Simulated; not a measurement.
# Bi2O2Cl2, a composed functional: a self-consistent calculation at fixed positions

Program: an electronic-structure code (development build), plane waves with its own PAW datasets. The cell is a crystal's, with a point defect. It was generated, and needn't be a real material. It carries a charge of +2 e.

## Input

Lengths are in Å, energies in eV and positions fractional. Keys for the starting density, mixing and convergence are left out.

```yaml
crystal:
  lattice:
    - [3.913104, 0.002445, -0.006428]
    - [0.002445, 3.889817, -1.3e-05]
    - [-0.012158, -2.4e-05, 7.356946]
  atoms:
    - { symbol: Bi, position: [0.249325, 0.266101, 0.331744] }
    - { symbol: Bi, position: [0.769226, 0.78291, 0.684164] }
    - { symbol: O, position: [0.742142, 0.714462, 0.124926] }
    - { symbol: Cl, position: [0.223123, 0.237622, 0.872446] }
    - { symbol: Cl, position: [0.764273, 0.275592, 0.499752] }
    - { symbol: O, position: [0.227351, 0.743997, 0.518136] }
kpoints:
  mp_grid: { grid: [5, 5, 3], shift: [0.5, 0.0, 0.0] }
magnetization:
  spin_polarized: false
scf:
  occupations: { method: fermi_dirac }
  lower_state_search: "off"
hamiltonian:
  pseudopotentials: { kind: paw }
  xc:
    exchange: { pbe: { weight: 1.0, kappa: 0.924, mu: 0.2168 } }
    correlation: pbe
total_charge: 2
basis:
  ecutwfc: 420
```

## Result

- Free energy: -28097.0863 eV per cell, -4682.8477 eV per atom (its zero depends on the PAW datasets)
- Energy extrapolated to zero smearing: -28096.9209 eV per cell
- Valence electrons: 54
- k-points at the start of the run: 38
- Spin: not polarised

Electrons near each atom are the smooth valence density's integral over a sphere (radii in Å: Bi 1.40, O 0.95, Cl 1.28). The spheres may overlap, only waves up to 11 Å⁻¹ are summed, and the values aren't ionic charges.

| Atom | Electrons |
|---|---|
| Bi 1 | 12.63 |
| Bi 2 | 12.65 |
| O 3 | 5.09 |
| Cl 4 | 5.93 |
| Cl 5 | 6.69 |
| O 6 | 5.60 |

Long-wave Fourier components of the smooth valence density, as the integral over the cell of the density times exp(-iG·r), in electrons:

| h k l | d, Å | Re | Im |
|---|---|---|---|
| 0 0 1 | 7.357 | -15.0 | 1.70 |
| 1 0 0 | 3.913 | 2.87 | -0.19 |
| 0 1 0 | 3.890 | -0.63 | 0.71 |
| 0 0 2 | 3.679 | -2.06 | -0.48 |
| 1 0 -1 | 3.459 | 7.87 | 0.34 |
| 1 0 1 | 3.450 | -10.2 | 3.70 |
| 0 1 -1 | 3.439 | 10.1 | -2.93 |
| 0 1 1 | 3.439 | -9.98 | 3.84 |
| 1 1 0 | 2.760 | -13.5 | 1.13 |
| 1 -1 0 | 2.757 | 13.9 | 0.29 |
| 1 0 -2 | 2.685 | -16.5 | -1.97 |
| 1 0 2 | 2.676 | 17.0 | -2.01 |
| 0 1 -2 | 2.673 | -19.6 | 0.74 |
| 0 1 2 | 2.673 | 17.2 | -0.27 |

This state isn't known to be the ground state.
